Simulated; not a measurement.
# SbSe, PBE: a self-consistent calculation at fixed positions

Program: an electronic-structure code (development build), plane waves with its own PAW datasets. The cell is a known structure type with other elements put in, at an estimated volume. It was generated, and needn't be a real material.

## Input

Lengths are in Å, energies in eV and positions fractional. Keys for the starting density, mixing and convergence are left out.

```yaml
crystal:
  lattice:
    - [0.0, 2.988286, 2.988286]
    - [2.988286, 0.0, 2.988286]
    - [2.988286, 2.988286, 0.0]
  atoms:
    - { symbol: Sb, position: [0.0, 0.0, 0.0] }
    - { symbol: Se, position: [0.5, 0.5, 0.5] }
kpoints:
  mp_grid: { grid: [5, 5, 5], shift: [0.0, 0.0, 0.0] }
magnetization:
  spin_polarized: false
scf:
  occupations: { method: fermi_dirac }
  lower_state_search: "off"
hamiltonian:
  pseudopotentials: { kind: paw }
  xc: pbe
basis:
  ecutwfc: 420
```

## Result

- Free energy: -11953.5847 eV per cell, -5976.7924 eV per atom (its zero depends on the PAW datasets)
- Energy extrapolated to zero smearing: -11953.5586 eV per cell
- Valence electrons: 31
- k-points at the start of the run: 10
- Spin: not polarised

Electrons near each atom are the smooth valence density's integral over a sphere (radii in Å: Sb 1.40, Se 1.40). The spheres may overlap, only waves up to 11 Å⁻¹ are summed, and the values aren't ionic charges.

| Atom | Electrons |
|---|---|
| Sb 1 | 12.90 |
| Se 2 | 14.91 |

Long-wave Fourier components of the smooth valence density, as its integral over the cell times exp(-iG·r), in electrons:

| h k l | d, Å | Re | Im |
|---|---|---|---|
| 0 1 0 | 3.451 | -1.98 | 0.00 |
| 1 0 0 | 3.451 | -1.98 | 0.00 |
| 0 0 1 | 3.451 | -1.98 | 0.00 |
| 1 1 1 | 3.451 | -1.98 | 0.00 |
| 0 1 1 | 2.988 | 19.6 | 0.00 |
| 1 0 1 | 2.988 | 19.6 | 0.00 |
| 1 1 0 | 2.988 | 19.6 | 0.00 |
| 0 1 -1 | 2.113 | 14.4 | 0.00 |
| 1 0 -1 | 2.113 | 14.4 | 0.00 |
| 1 1 2 | 2.113 | 14.4 | 0.00 |
| 1 2 1 | 2.113 | 14.4 | 0.00 |
| 1 -1 0 | 2.113 | 14.4 | 0.00 |
| 2 1 1 | 2.113 | 14.4 | 0.00 |
| 0 2 1 | 1.802 | -1.81 | 0.00 |

This state isn't known to be the ground state.
